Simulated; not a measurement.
# PdHf2, r2SCAN: a self-consistent calculation at fixed positions

Program: an electronic-structure code (development build), plane waves with its own PAW datasets. The cell is a slab in vacuum. It was generated, and needn't be a real material.

## Input

Lengths are in Å, energies in eV and positions fractional. Keys for the starting density, mixing and convergence are left out.

```yaml
crystal:
  lattice:
    - [3.202976, 0.0, 0.0]
    - [1.612164, -5.69611, 0.0]
    - [0.0, 0.0, 12.840326]
  atoms:
    - { symbol: Pd, position: [0.955739, 0.078925, 0.118388] }
    - { symbol: Hf, position: [0.259462, 0.454435, 0.202009] }
    - { symbol: Hf, position: [0.652865, 0.684149, 0.041493] }
kpoints:
  mp_grid: { grid: [6, 3, 1], shift: [0.5, 0.5, 0.0] }
magnetization:
  spin_polarized: false
scf:
  occupations: { method: methfessel_paxton, width: 0.2938 }
  lower_state_search: "off"
hamiltonian:
  pseudopotentials: { kind: paw }
  xc: r2scan
basis:
  ecutwfc: 500
```

## Result

- Free energy: -38447.7780 eV per cell, -12815.9260 eV per atom (its zero depends on the PAW datasets)
- Energy extrapolated to zero smearing: -38447.7837 eV per cell
- Valence electrons: 70
- k-points at the start of the run: 9
- Spin: not polarised

Electrons near each atom are the smooth valence density's integral over a sphere (radii in Å: Pd 1.40, Hf 1.40). The spheres may overlap, only waves up to 11 Å⁻¹ are summed, and the values aren't ionic charges.

| Atom | Electrons |
|---|---|
| Pd 1 | 17.15 |
| Hf 2 | 23.84 |
| Hf 3 | 23.82 |

Long-wave Fourier components of the smooth valence density, as its integral over the cell times exp(-iG·r), in electrons:

| h k l | d, Å | Re | Im |
|---|---|---|---|
| 0 0 1 | 12.840 | 44.9 | -42.6 |
| 0 0 2 | 6.420 | 2.38 | -41.4 |
| 0 1 0 | 5.696 | -16.9 | 6.78 |
| 0 1 1 | 5.207 | -10.6 | 25.7 |
| 0 1 -1 | 5.207 | 0.61 | -1.13 |
| 0 0 3 | 4.280 | -10.7 | -13.5 |
| 0 1 2 | 4.261 | 9.62 | 23.8 |
| 0 1 -2 | 4.261 | 10.6 | 17.4 |
| 0 1 3 | 3.422 | 12.8 | 5.57 |
| 0 1 -3 | 3.422 | -8.55 | 34.3 |
| 0 0 4 | 3.210 | 3.37 | -0.74 |
| 1 1 0 | 3.085 | -1.41 | -0.48 |
| 1 0 0 | 3.082 | 0.36 | 0.13 |
| 1 1 1 | 3.000 | 8.96 | -12.6 |

This state isn't known to be the ground state.
